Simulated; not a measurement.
# BiS4Cd, a composed functional: a self-consistent calculation at fixed positions

Program: an electronic-structure code (development build), plane waves with its own PAW datasets. The cell is a known structure type with other elements put in, at an estimated volume. It was generated, and needn't be a real material.

## Input

Lengths are in Å, energies in eV and positions fractional. Keys for the starting density, mixing and convergence are left out.

```yaml
crystal:
  lattice:
    - [0.0, 0.0, 4.445544]
    - [5.893169, -5.893169, 2.222772]
    - [5.893169, 5.893169, -2.222772]
  atoms:
    - { symbol: Bi, position: [0.0, 0.0, 0.0] }
    - { symbol: S, position: [0.424, 0.014, 0.282] }
    - { symbol: S, position: [0.562, 0.282, 0.986] }
    - { symbol: S, position: [0.156, 0.986, 0.718] }
    - { symbol: S, position: [0.858, 0.718, 0.014] }
    - { symbol: Cd, position: [0.75, 0.5, 0.5] }
kpoints:
  mp_grid: { grid: [4, 2, 2], shift: [0.0, 0.5, 0.5] }
magnetization:
  spin_polarized: false
scf:
  occupations: { method: fermi_dirac, width: 0.0313 }
  lower_state_search: "off"
hamiltonian:
  pseudopotentials: { kind: paw }
  xc: { exchange: rpbe, correlation: lyp }
basis:
  ecutwfc: 420
```

## Result

- Free energy: -24278.4271 eV per cell, -4046.4045 eV per atom (its zero depends on the PAW datasets)
- Energy extrapolated to zero smearing: -24278.3860 eV per cell
- Valence electrons: 59
- k-points at the start of the run: 8
- Spin: not polarised

Electrons near each atom are the smooth valence density's integral over a sphere (radii in Å: Bi 1.40, S 1.32, Cd 1.40). The spheres may overlap, only waves up to 11 Å⁻¹ are summed, and the values aren't ionic charges.

| Atom | Electrons |
|---|---|
| Bi 1 | 12.61 |
| S 2 | 4.92 |
| S 3 | 4.92 |
| S 4 | 4.92 |
| S 5 | 4.92 |
| Cd 6 | 18.48 |

Long-wave Fourier components of the smooth valence density, as its integral over the cell times exp(-iG·r), in electrons:

| h k l | d, Å | Re | Im |
|---|---|---|---|
| 0 0 1 | 8.334 | 3.31 | 0.00 |
| 0 1 0 | 8.334 | 3.31 | 0.00 |
| 0 1 -1 | 5.893 | 25.9 | 0.00 |
| 0 1 1 | 5.893 | 25.9 | 0.00 |
| 0 0 2 | 4.167 | 26.4 | 0.00 |
| 0 2 0 | 4.167 | 26.4 | 0.00 |
| 1 0 0 | 4.160 | 7.76 | 15.4 |
| 1 0 -1 | 4.160 | 7.76 | -15.4 |
| 1 1 0 | 4.160 | 7.76 | -15.4 |
| 1 1 -1 | 4.160 | 7.76 | 15.4 |
| 0 2 -1 | 3.727 | -12.1 | 0.00 |
| 0 1 2 | 3.727 | -12.1 | 0.00 |
| 0 1 -2 | 3.727 | -14.9 | 0.00 |
| 0 2 1 | 3.727 | -14.9 | 0.00 |

This state isn't known to be the ground state.
